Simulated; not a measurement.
# Tl2O6Mg2, a composed functional: a self-consistent calculation at fixed positions

Program: an electronic-structure code (development build), plane waves with its own PAW datasets. The cell is a known structure type with other elements put in, at an estimated volume. It was generated, and needn't be a real material.

## Input

Lengths are in Å, energies in eV and positions fractional. Keys for the starting density, mixing and convergence are left out.

```yaml
crystal:
  lattice:
    - [2.687915, 4.655601, 0.0]
    - [-2.687915, 4.655601, 0.0]
    - [0.0, -3.103734, 4.464758]
  atoms:
    - { symbol: Tl, position: [0.0, 0.0, 0.0] }
    - { symbol: Tl, position: [0.5, 0.5, 0.5] }
    - { symbol: O, position: [0.4907, 0.4354, 0.8743] }
    - { symbol: O, position: [0.9482, 0.4907, 0.8743] }
    - { symbol: O, position: [0.4354, 0.9482, 0.8743] }
    - { symbol: O, position: [0.4482, 0.9354, 0.3743] }
    - { symbol: O, position: [0.9354, 0.9907, 0.3743] }
    - { symbol: O, position: [0.9907, 0.4482, 0.3743] }
    - { symbol: Mg, position: [0.2222, 0.2222, 0.6666] }
    - { symbol: Mg, position: [0.7222, 0.7222, 0.1666] }
kpoints:
  mp_grid: { grid: [4, 4, 4], shift: [0.0, 0.0, 0.0] }
magnetization:
  spin_polarized: false
scf:
  occupations: { method: fermi_dirac }
  lower_state_search: "off"
hamiltonian:
  pseudopotentials: { kind: paw }
  xc: { exchange: { slater: 0.63, rpbe: 0.37 }, correlation: lyp }
basis:
  ecutwfc: 420
```

## Result

- Free energy: -29512.2583 eV per cell, -2951.2258 eV per atom (its zero depends on the PAW datasets)
- Energy extrapolated to zero smearing: -29512.1063 eV per cell
- Valence electrons: 82
- k-points at the start of the run: 13
- Spin: not polarised

Electrons near each atom are the smooth valence density's integral over a sphere (radii in Å: Tl 1.40, O 0.95, Mg 1.40). The spheres may overlap, only waves up to 11 Å⁻¹ are summed, and the values aren't ionic charges.

| Atom | Electrons |
|---|---|
| Tl 1 | 11.15 |
| Tl 2 | 11.15 |
| O 3 | 5.58 |
| O 4 | 5.58 |
| O 5 | 5.58 |
| O 6 | 5.58 |
| O 7 | 5.58 |
| O 8 | 5.58 |
| Mg 9 | 11.07 |
| Mg 10 | 11.07 |

Long-wave Fourier components of the smooth valence density, as its integral over the cell times exp(-iG·r), in electrons:

| h k l | d, Å | Re | Im |
|---|---|---|---|
| 1 0 -1 | 3.823 | -5.83 | 11.4 |
| 1 1 0 | 3.823 | -5.83 | -11.4 |
| 0 1 -1 | 3.823 | -5.83 | 11.4 |
| 0 1 1 | 2.718 | 18.0 | 2.36 |
| 1 0 1 | 2.718 | 18.0 | 2.36 |
| 1 1 -2 | 2.718 | 18.0 | -2.36 |
| 2 1 -1 | 2.688 | 17.3 | 0.00 |
| 1 2 -1 | 2.688 | 17.3 | 0.00 |
| 1 -1 0 | 2.688 | 17.3 | 0.00 |
| 2 1 0 | 2.303 | -3.51 | 3.44 |
| 2 1 -2 | 2.303 | 3.51 | 3.44 |
| 1 2 0 | 2.303 | 3.51 | -3.44 |
| 1 2 -2 | 2.303 | -3.51 | -3.44 |
| 1 -1 1 | 2.303 | 3.51 | -3.44 |

This state isn't known to be the ground state.
